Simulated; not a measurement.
# K2CaMoSe6, a composed functional: a self-consistent calculation at fixed positions

Program: an electronic-structure code (development build), plane waves with its own PAW datasets. The cell is a known structure type with other elements put in, at an estimated volume. It was generated, and needn't be a real material.

## Input

Lengths are in Å, energies in eV and positions fractional. Keys for the starting density, mixing and convergence are left out.

```yaml
crystal:
  lattice:
    - [0.0, 4.892113, 4.892113]
    - [4.892113, 0.0, 4.892113]
    - [4.892113, 4.892113, 0.0]
  atoms:
    - { symbol: K, position: [0.25, 0.25, 0.25] }
    - { symbol: K, position: [0.75, 0.75, 0.75] }
    - { symbol: Ca, position: [0.0, 0.0, 0.0] }
    - { symbol: Mo, position: [0.5, 0.5, 0.5] }
    - { symbol: Se, position: [0.72814, 0.27186, 0.27186] }
    - { symbol: Se, position: [0.27186, 0.72814, 0.27186] }
    - { symbol: Se, position: [0.27186, 0.72814, 0.72814] }
    - { symbol: Se, position: [0.72814, 0.27186, 0.72814] }
    - { symbol: Se, position: [0.27186, 0.27186, 0.72814] }
    - { symbol: Se, position: [0.72814, 0.72814, 0.27186] }
kpoints:
  mp_grid: { grid: [3, 3, 3], shift: [0.0, 0.0, 0.0] }
magnetization:
  spin_polarized: false
scf:
  occupations: { method: gaussian, width: 0.2265 }
  lower_state_search: "off"
hamiltonian:
  pseudopotentials: { kind: paw }
  xc: { exchange: { rpw86: 0.6, rpbe: 0.4 }, correlation: lyp }
basis:
  ecutwfc: 420
```

## Result

- Free energy: -42864.8440 eV per cell, -4286.4844 eV per atom (its zero depends on the PAW datasets)
- Energy extrapolated to zero smearing: -42864.7419 eV per cell
- Valence electrons: 138
- k-points at the start of the run: 4
- Spin: not polarised

Electrons near each atom are the smooth valence density's integral over a sphere (radii in Å: K 1.40, Ca 1.40, Mo 1.40, Se 1.40). The spheres may overlap, only waves up to 11 Å⁻¹ are summed, and the values aren't ionic charges.

| Atom | Electrons |
|---|---|
| K 1 | 7.84 |
| K 2 | 7.84 |
| Ca 3 | 8.89 |
| Mo 4 | 13.88 |
| Se 5 | 15.35 |
| Se 6 | 15.35 |
| Se 7 | 15.35 |
| Se 8 | 15.35 |
| Se 9 | 15.35 |
| Se 10 | 15.35 |

Long-wave Fourier components of the smooth valence density, as its integral over the cell times exp(-iG·r), in electrons:

| h k l | d, Å | Re | Im |
|---|---|---|---|
| 0 0 1 | 5.649 | -15.0 | 0.00 |
| 0 1 0 | 5.649 | -15.0 | 0.00 |
| 1 0 0 | 5.649 | -15.0 | 0.00 |
| 1 1 1 | 5.649 | -15.0 | 0.00 |
| 0 1 1 | 4.892 | 33.2 | 0.00 |
| 1 0 1 | 4.892 | 33.2 | 0.00 |
| 1 1 0 | 4.892 | 33.2 | 0.00 |
| 0 1 -1 | 3.459 | 4.37 | 0.00 |
| 1 0 -1 | 3.459 | 4.37 | 0.00 |
| 1 1 2 | 3.459 | 4.37 | 0.00 |
| 1 2 1 | 3.459 | 4.37 | 0.00 |
| 1 -1 0 | 3.459 | 4.37 | 0.00 |
| 2 1 1 | 3.459 | 4.37 | 0.00 |
| 0 1 2 | 2.950 | 0.69 | 0.00 |

This state isn't known to be the ground state.
